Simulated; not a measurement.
# Sb4Zr4Pd4, PBE: a self-consistent calculation at fixed positions

Program: an electronic-structure code (development build), plane waves with its own PAW datasets. The cell is strained, with displaced atoms. It was generated, and needn't be a real material.

## Input

Lengths are in Å, energies in eV and positions fractional. Keys for the starting density, mixing and convergence are left out.

```yaml
crystal:
  lattice:
    - [6.932265, 0.027074, -0.029109]
    - [0.017041, 4.392396, 0.001135]
    - [-0.03362, 0.002082, 8.128655]
  atoms:
    - { symbol: Sb, position: [0.263526, 0.247682, 0.104217] }
    - { symbol: Sb, position: [0.239771, 0.745224, 0.607099] }
    - { symbol: Sb, position: [0.751677, 0.248586, 0.388955] }
    - { symbol: Sb, position: [0.736859, 0.742252, 0.89312] }
    - { symbol: Zr, position: [0.519696, 0.248954, 0.698079] }
    - { symbol: Zr, position: [0.983126, 0.745154, 0.202048] }
    - { symbol: Zr, position: [0.02587, 0.246944, 0.80178] }
    - { symbol: Zr, position: [0.478309, 0.745936, 0.299857] }
    - { symbol: Pd, position: [0.656034, 0.250569, 0.061078] }
    - { symbol: Pd, position: [0.84589, 0.745263, 0.565486] }
    - { symbol: Pd, position: [0.160003, 0.246122, 0.4265] }
    - { symbol: Pd, position: [0.347898, 0.760937, 0.929165] }
kpoints:
  mp_grid: { grid: [3, 4, 3], shift: [0.5, 0.5, 0.0] }
magnetization:
  spin_polarized: false
scf:
  occupations: { method: fermi_dirac }
  lower_state_search: "off"
hamiltonian:
  pseudopotentials: { kind: paw }
  xc: pbe
basis:
  ecutwfc: 420
```

## Result

- Free energy: -70573.4936 eV per cell, -5881.1245 eV per atom (its zero depends on the PAW datasets)
- Energy extrapolated to zero smearing: -70573.3880 eV per cell
- Valence electrons: 180
- k-points at the start of the run: 18
- Spin: not polarised

Electrons near each atom are the smooth valence density's integral over a sphere (radii in Å: Sb 1.40, Zr 1.40, Pd 1.40). The spheres may overlap, only waves up to 11 Å⁻¹ are summed, and the values aren't ionic charges.

| Atom | Electrons |
|---|---|
| Sb 1 | 13.34 |
| Sb 2 | 13.33 |
| Sb 3 | 13.31 |
| Sb 4 | 13.33 |
| Zr 5 | 9.91 |
| Zr 6 | 9.89 |
| Zr 7 | 9.89 |
| Zr 8 | 9.91 |
| Pd 9 | 17.41 |
| Pd 10 | 17.37 |
| Pd 11 | 17.37 |
| Pd 12 | 17.41 |

Long-wave Fourier components of the smooth valence density, as its integral over the cell times exp(-iG·r), in electrons:

| h k l | d, Å | Re | Im |
|---|---|---|---|
| 0 0 1 | 8.128 | 0.55 | -0.03 |
| 1 0 0 | 6.932 | -1.77 | -0.78 |
| 1 0 -1 | 5.296 | -22.4 | 0.91 |
| 1 0 1 | 5.253 | -22.6 | -0.10 |
| 0 1 0 | 4.392 | -0.02 | -0.06 |
| 0 0 2 | 4.064 | 21.4 | 2.43 |
| 0 1 1 | 3.865 | -19.7 | -1.00 |
| 0 1 -1 | 3.863 | 21.3 | -1.06 |
| 1 1 0 | 3.723 | -0.80 | -0.87 |
| 1 -1 0 | 3.697 | -0.18 | -2.48 |
| 1 0 -2 | 3.519 | 3.23 | 2.12 |
| 1 0 2 | 3.493 | -5.28 | 0.57 |
| 2 0 0 | 3.466 | -32.4 | -0.99 |
| 1 1 -1 | 3.390 | 5.67 | -2.20 |

This state isn't known to be the ground state.
